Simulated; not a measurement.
# Ce2Ir6Si4, r2SCAN: a self-consistent calculation at fixed positions

Program: an electronic-structure code (development build), plane waves with its own PAW datasets. The cell is a slab in vacuum. It was generated, and needn't be a real material.

## Input

Lengths are in Å, energies in eV and positions fractional. Keys for the starting density, mixing and convergence are left out.

```yaml
crystal:
  lattice:
    - [6.988947, 0.0, 0.0]
    - [1.388186, -8.703439, 0.0]
    - [0.0, 0.0, 15.739082]
  atoms:
    - { symbol: Ce, position: [0.140533, 0.096666, 0.168474] }
    - { symbol: Ce, position: [0.334172, 0.40297, 0.07414] }
    - { symbol: Ir, position: [0.845256, 0.405236, 0.061501] }
    - { symbol: Ir, position: [0.636578, 0.590003, 0.178112] }
    - { symbol: Ir, position: [0.605167, 0.09251, 0.170699] }
    - { symbol: Ir, position: [0.864972, 0.907464, 0.060004] }
    - { symbol: Ir, position: [0.483938, 0.011071, 0.013807] }
    - { symbol: Ir, position: [0.221543, 0.756833, 0.117105] }
    - { symbol: Si, position: [0.739585, 0.334018, 0.187708] }
    - { symbol: Si, position: [0.56018, 0.836852, 0.129118] }
    - { symbol: Si, position: [0.737146, 0.181786, 0.039812] }
    - { symbol: Si, position: [0.925701, 0.650551, 0.11836] }
kpoints:
  mp_grid: { grid: [3, 2, 1], shift: [0.0, 0.0, 0.0] }
magnetization:
  spin_polarized: false
scf:
  occupations: { method: fermi_dirac }
  lower_state_search: standard
hamiltonian:
  pseudopotentials: { kind: paw }
  xc: r2scan
basis:
  ecutwfc: 500
```

## Result

- Free energy: -87420.9349 eV per cell, -7285.0779 eV per atom (its zero depends on the PAW datasets)
- Energy extrapolated to zero smearing: -87420.5833 eV per cell
- Valence electrons: 142
- k-points at the start of the run: 4
- Spin: not polarised

Electrons near each atom are the smooth valence density's integral over a sphere (radii in Å: Ce 1.40, Ir 1.40, Si 1.40). The spheres may overlap, only waves up to 11 Å⁻¹ are summed, and the values aren't ionic charges.

| Atom | Electrons |
|---|---|
| Ce 1 | 9.20 |
| Ce 2 | 9.18 |
| Ir 3 | 16.18 |
| Ir 4 | 16.17 |
| Ir 5 | 16.00 |
| Ir 6 | 15.97 |
| Ir 7 | 15.84 |
| Ir 8 | 15.83 |
| Si 9 | 3.83 |
| Si 10 | 3.83 |
| Si 11 | 3.77 |
| Si 12 | 3.64 |

Long-wave Fourier components of the smooth valence density, as the integral over the cell of the density times exp(-iG·r), in electrons:

| h k l | d, Å | Re | Im |
|---|---|---|---|
| 0 0 1 | 15.739 | 102 | -79.7 |
| 0 1 0 | 8.703 | 16.0 | 2.31 |
| 0 0 2 | 7.870 | 22.8 | -92.8 |
| 0 1 1 | 7.617 | 17.1 | -1.52 |
| 0 1 -1 | 7.617 | 10.7 | 5.33 |
| 1 0 0 | 6.902 | -15.1 | 21.8 |
| 1 0 1 | 6.321 | 5.36 | 23.5 |
| 1 0 -1 | 6.321 | -19.6 | 4.49 |
| 1 1 0 | 5.877 | -0.25 | 0.57 |
| 0 1 2 | 5.837 | 16.4 | -4.50 |
| 0 1 -2 | 5.837 | 2.81 | 2.48 |
| 1 1 1 | 5.506 | -7.62 | -1.73 |
| 1 1 -1 | 5.506 | 0.88 | 11.9 |
| 0 0 3 | 5.246 | -22.2 | -49.6 |

This state isn't known to be the ground state. Spin polarisation was switched off, and a magnetic state may lie much lower.
